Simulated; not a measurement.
# In2Ge2O7, r2SCAN: a self-consistent calculation at fixed positions

Program: an electronic-structure code (development build), plane waves with its own PAW datasets. The cell is disordered. It was generated, and needn't be a real material.

## Input

Lengths are in Å, energies in eV and positions fractional. Keys for the starting density, mixing and convergence are left out.

```yaml
crystal:
  lattice:
    - [4.886055, 1.466124, -0.129628]
    - [-0.437991, 4.92258, -0.219303]
    - [0.357747, 0.534735, 6.444785]
  atoms:
    - { symbol: In, position: [0.391256, 0.822438, 0.967949] }
    - { symbol: In, position: [0.231643, 0.30784, 0.524322] }
    - { symbol: Ge, position: [0.864893, 0.016506, 0.774793] }
    - { symbol: Ge, position: [0.716282, 0.323231, 0.250608] }
    - { symbol: O, position: [0.075846, 0.570086, 0.186823] }
    - { symbol: O, position: [0.445715, 0.315472, 0.876532] }
    - { symbol: O, position: [0.053219, 0.502854, 0.882633] }
    - { symbol: O, position: [0.741745, 0.514635, 0.698175] }
    - { symbol: O, position: [0.090582, 0.941771, 0.300754] }
    - { symbol: O, position: [0.421572, 0.748783, 0.44482] }
    - { symbol: O, position: [0.808042, 0.778863, 0.463641] }
kpoints:
  mp_grid: { grid: [4, 4, 3], shift: [0.5, 0.0, 0.5] }
magnetization:
  spin_polarized: false
scf:
  occupations: { method: gaussian, width: 0.0773 }
  lower_state_search: "off"
hamiltonian:
  pseudopotentials: { kind: paw }
  xc: r2scan
basis:
  ecutwfc: 500
```

## Result

- Free energy: -23784.3925 eV per cell, -2162.2175 eV per atom (its zero depends on the PAW datasets)
- Energy extrapolated to zero smearing: -23784.3869 eV per cell
- Valence electrons: 96
- k-points at the start of the run: 24
- Spin: not polarised

Electrons near each atom are the smooth valence density's integral over a sphere (radii in Å: In 1.40, Ge 1.40, O 0.95). The spheres may overlap, only waves up to 11 Å⁻¹ are summed, and the values aren't ionic charges.

| Atom | Electrons |
|---|---|
| In 1 | 11.17 |
| In 2 | 11.13 |
| Ge 3 | 12.40 |
| Ge 4 | 12.27 |
| O 5 | 5.35 |
| O 6 | 5.40 |
| O 7 | 5.31 |
| O 8 | 5.33 |
| O 9 | 5.34 |
| O 10 | 5.31 |
| O 11 | 5.27 |

Long-wave Fourier components of the smooth valence density, as its integral over the cell times exp(-iG·r), in electrons:

| h k l | d, Å | Re | Im |
|---|---|---|---|
| 0 0 1 | 6.466 | -2.13 | 3.12 |
| 1 0 0 | 4.992 | 4.71 | 2.52 |
| 0 1 0 | 4.843 | -4.43 | -1.55 |
| 1 0 1 | 4.042 | -5.70 | -1.13 |
| 0 1 1 | 3.921 | 1.45 | 9.45 |
| 1 1 0 | 3.889 | 7.10 | 0.98 |
| 1 0 -1 | 3.867 | -1.88 | -2.48 |
| 0 1 -1 | 3.834 | 0.81 | -2.30 |
| 1 1 1 | 3.415 | 0.86 | -7.16 |
| 1 1 -1 | 3.255 | 12.9 | 8.13 |
| 0 0 2 | 3.233 | -6.89 | 14.6 |
| 1 -1 0 | 3.172 | -2.03 | 2.10 |
| 1 -1 1 | 2.864 | -28.5 | 12.6 |
| 1 -1 -1 | 2.833 | -6.36 | -14.1 |

This state isn't known to be the ground state.
